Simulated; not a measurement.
# ZnFeO6Sr2, LDA: a self-consistent calculation at fixed positions

Program: an electronic-structure code (development build), plane waves with its own PAW datasets. The cell is a known structure type with other elements put in, then strained and with its atoms displaced. It was generated, and needn't be a real material.

## Input

Lengths are in Å, energies in eV and positions fractional. Keys for the starting density, mixing and convergence are left out.

```yaml
crystal:
  lattice:
    - [-0.000623, 3.856553, 3.785742]
    - [3.932508, -0.057702, 3.842822]
    - [3.855874, 3.836999, 0.018931]
  atoms:
    - { symbol: Zn, position: [0.498655, 0.514531, 0.494255] }
    - { symbol: Fe, position: [0.001569, 0.00545, 0.001356] }
    - { symbol: O, position: [0.747192, 0.269546, 0.276701] }
    - { symbol: O, position: [0.2831, 0.719765, 0.272415] }
    - { symbol: O, position: [0.283091, 0.718824, 0.719289] }
    - { symbol: O, position: [0.732903, 0.252666, 0.732723] }
    - { symbol: O, position: [0.281215, 0.27882, 0.719131] }
    - { symbol: O, position: [0.742968, 0.721281, 0.289524] }
    - { symbol: Sr, position: [0.234261, 0.239426, 0.256022] }
    - { symbol: Sr, position: [0.748612, 0.749279, 0.752801] }
kpoints:
  mp_grid: { grid: [4, 4, 4], shift: [0.0, 0.0, 0.5] }
magnetization:
  spin_polarized: false
scf:
  occupations: { method: fermi_dirac }
  lower_state_search: "off"
hamiltonian:
  pseudopotentials: { kind: paw }
  xc: lda
basis:
  ecutwfc: 420
```

## Result

- Free energy: -17884.2197 eV per cell, -1788.4220 eV per atom (its zero depends on the PAW datasets)
- Energy extrapolated to zero smearing: -17884.0625 eV per cell
- Valence electrons: 84
- k-points at the start of the run: 32
- Spin: not polarised

Electrons near each atom are the smooth valence density's integral over a sphere (radii in Å: Zn 1.40, Fe 1.40, O 0.95, Sr 1.40). The spheres may overlap, only waves up to 11 Å⁻¹ are summed, and the values aren't ionic charges.

| Atom | Electrons |
|---|---|
| Zn 1 | 15.20 |
| Fe 2 | 15.58 |
| O 3 | 5.60 |
| O 4 | 5.67 |
| O 5 | 5.67 |
| O 6 | 5.57 |
| O 7 | 5.63 |
| O 8 | 5.65 |
| Sr 9 | 8.08 |
| Sr 10 | 8.06 |

Long-wave Fourier components of the smooth valence density, as its integral over the cell times exp(-iG·r), in electrons:

| h k l | d, Å | Re | Im |
|---|---|---|---|
| 0 1 0 | 4.528 | -0.70 | 0.33 |
| 1 1 1 | 4.439 | -2.46 | -0.14 |
| 1 0 0 | 4.439 | 0.03 | 0.09 |
| 0 0 1 | 4.410 | -2.14 | -0.41 |
| 0 1 1 | 3.893 | 20.6 | -1.19 |
| 1 0 1 | 3.875 | 20.3 | -1.36 |
| 1 1 0 | 3.804 | 20.5 | -1.88 |
| 1 -1 0 | 2.774 | 19.3 | 2.79 |
| 1 2 1 | 2.748 | 19.1 | 0.58 |
| 0 1 -1 | 2.728 | 19.2 | -1.62 |
| 1 1 2 | 2.720 | 19.1 | -1.30 |
| 2 1 1 | 2.702 | 18.7 | 0.51 |
| 1 0 -1 | 2.695 | 18.9 | 1.38 |
| 0 2 1 | 2.370 | 4.10 | 0.53 |

This state isn't known to be the ground state.
